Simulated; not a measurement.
# PbI6Cd, r2SCAN: a self-consistent calculation at fixed positions

Program: an electronic-structure code (development build), plane waves with its own PAW datasets. The cell is a known structure type with other elements put in, at an estimated volume. It was generated, and needn't be a real material.

## Input

Lengths are in Å, energies in eV and positions fractional. Keys for the starting density, mixing and convergence are left out.

```yaml
crystal:
  lattice:
    - [3.716013, 6.43632, 0.0]
    - [-3.716013, 6.43632, 0.0]
    - [0.0, -4.290875, 6.728295]
  atoms:
    - { symbol: Pb, position: [0.5, 0.5, 0.5] }
    - { symbol: I, position: [0.239, 0.619, 0.76] }
    - { symbol: I, position: [0.902, 0.239, 0.76] }
    - { symbol: I, position: [0.619, 0.902, 0.76] }
    - { symbol: I, position: [0.761, 0.381, 0.24] }
    - { symbol: I, position: [0.098, 0.761, 0.24] }
    - { symbol: I, position: [0.381, 0.098, 0.24] }
    - { symbol: Cd, position: [0.0, 0.0, 0.0] }
kpoints:
  mp_grid: { grid: [3, 3, 3], shift: [0.0, 0.0, 0.5] }
magnetization:
  spin_polarized: false
scf:
  occupations: { method: fermi_dirac }
  lower_state_search: "off"
hamiltonian:
  pseudopotentials: { kind: paw }
  xc: r2scan
basis:
  ecutwfc: 500
```

## Result

- Free energy: -65359.6517 eV per cell, -8169.9565 eV per atom (its zero depends on the PAW datasets)
- Energy extrapolated to zero smearing: -65359.5525 eV per cell
- Valence electrons: 136
- k-points at the start of the run: 6
- Spin: not polarised

Electrons near each atom are the smooth valence density's integral over a sphere (radii in Å: Pb 1.40, I 1.40, Cd 1.40). The spheres may overlap, only waves up to 11 Å⁻¹ are summed, and the values aren't ionic charges.

| Atom | Electrons |
|---|---|
| Pb 1 | 11.85 |
| I 2 | 15.08 |
| I 3 | 15.08 |
| I 4 | 15.08 |
| I 5 | 15.08 |
| I 6 | 15.08 |
| I 7 | 15.08 |
| Cd 8 | 18.77 |

Long-wave Fourier components of the smooth valence density, as its integral over the cell times exp(-iG·r), in electrons:

| h k l | d, Å | Re | Im |
|---|---|---|---|
| 0 0 1 | 6.728 | 11.9 | 0.00 |
| 0 1 0 | 6.132 | 10.7 | 0.00 |
| 1 0 0 | 6.132 | 10.7 | 0.00 |
| 1 1 -1 | 6.132 | 10.7 | 0.00 |
| 0 1 -1 | 5.427 | 35.8 | 0.00 |
| 1 1 0 | 5.427 | 35.8 | 0.00 |
| 1 0 -1 | 5.427 | 35.8 | 0.00 |
| 0 1 1 | 3.971 | 18.6 | 0.00 |
| 1 1 -2 | 3.971 | 18.6 | 0.00 |
| 1 0 1 | 3.971 | 18.6 | 0.00 |
| 1 2 -1 | 3.716 | -10.4 | 0.00 |
| 1 -1 0 | 3.716 | -10.4 | 0.00 |
| 2 1 -1 | 3.716 | -10.4 | 0.00 |
| 0 1 -2 | 3.420 | 3.48 | 0.00 |

This state isn't known to be the ground state.
